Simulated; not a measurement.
# SeOCCl4, PBE: a self-consistent calculation at fixed positions

Program: an electronic-structure code (development build), plane waves with its own PAW datasets. The system is an isolated atom, molecule or cluster in a periodic box.

## Input

Lengths are in Å, energies in eV and positions fractional. Keys for the starting density, mixing and convergence are left out.

```yaml
crystal:
  lattice:
    - [11.001812, 0.0, 0.0]
    - [0.0, 12.407856, 0.0]
    - [0.0, 0.0, 9.769135]
  atoms:
    - { symbol: Se, position: [0.501789912, 0.384138753, 0.52743809] }
    - { symbol: O, position: [0.555020886, 0.508388127, 0.444672447] }
    - { symbol: C, position: [0.471739326, 0.593461891, 0.456796323] }
    - { symbol: Cl, position: [0.67129195, 0.291459221, 0.514883839] }
    - { symbol: Cl, position: [0.534591656, 0.708540779, 0.370184669] }
    - { symbol: Cl, position: [0.44709728, 0.633300538, 0.629815331] }
    - { symbol: Cl, position: [0.32870805, 0.563868805, 0.377187113] }
kpoints:
  mp_grid: { grid: [1, 1, 1], shift: [0.0, 0.0, 0.0] }
magnetization:
  spin_polarized: false
scf:
  occupations: { method: fixed }
  lower_state_search: "off"
hamiltonian:
  pseudopotentials: { kind: paw }
  xc: pbe
basis:
  ecutwfc: 420
```

## Result

- Free energy: -10604.3045 eV per cell, -1514.9006 eV per atom (its zero depends on the PAW datasets)
- Valence electrons: 54
- k-points at the start of the run: 1
- Spin: not polarised

Electrons near each atom are the smooth valence density's integral over a sphere (radii in Å: Se 1.40, O 0.95, C 1.06, Cl 1.28). The spheres may overlap, only waves up to 11 Å⁻¹ are summed, and the values aren't ionic charges.

| Atom | Electrons |
|---|---|
| Se 1 | 15.15 |
| O 2 | 5.82 |
| C 3 | 4.42 |
| Cl 4 | 6.15 |
| Cl 5 | 6.30 |
| Cl 6 | 6.33 |
| Cl 7 | 6.32 |

Long-wave Fourier components of the smooth valence density, as the integral over the cell of the density times exp(-iG·r), in electrons:

| h k l | d, Å | Re | Im |
|---|---|---|---|
| 0 1 0 | 12.408 | -34.8 | -0.25 |
| 1 0 0 | 11.002 | -43.7 | 0.84 |
| 0 0 1 | 9.769 | -44.2 | -4.35 |
| 1 1 0 | 8.232 | 36.9 | 2.10 |
| 1 -1 0 | 8.232 | 20.5 | 4.14 |
| 0 1 1 | 7.676 | 34.4 | 7.23 |
| 0 1 -1 | 7.676 | 23.2 | 1.55 |
| 1 0 1 | 7.305 | 34.6 | -0.26 |
| 1 0 -1 | 7.305 | 37.5 | -4.65 |
| 1 1 1 | 6.295 | -33.7 | -3.71 |
| 1 1 -1 | 6.295 | -28.8 | -4.04 |
| 1 -1 1 | 6.295 | -11.2 | -0.55 |
| 1 -1 -1 | 6.295 | -23.3 | 3.03 |
| 0 2 0 | 6.204 | 1.71 | 0.39 |

This state isn't known to be the ground state.
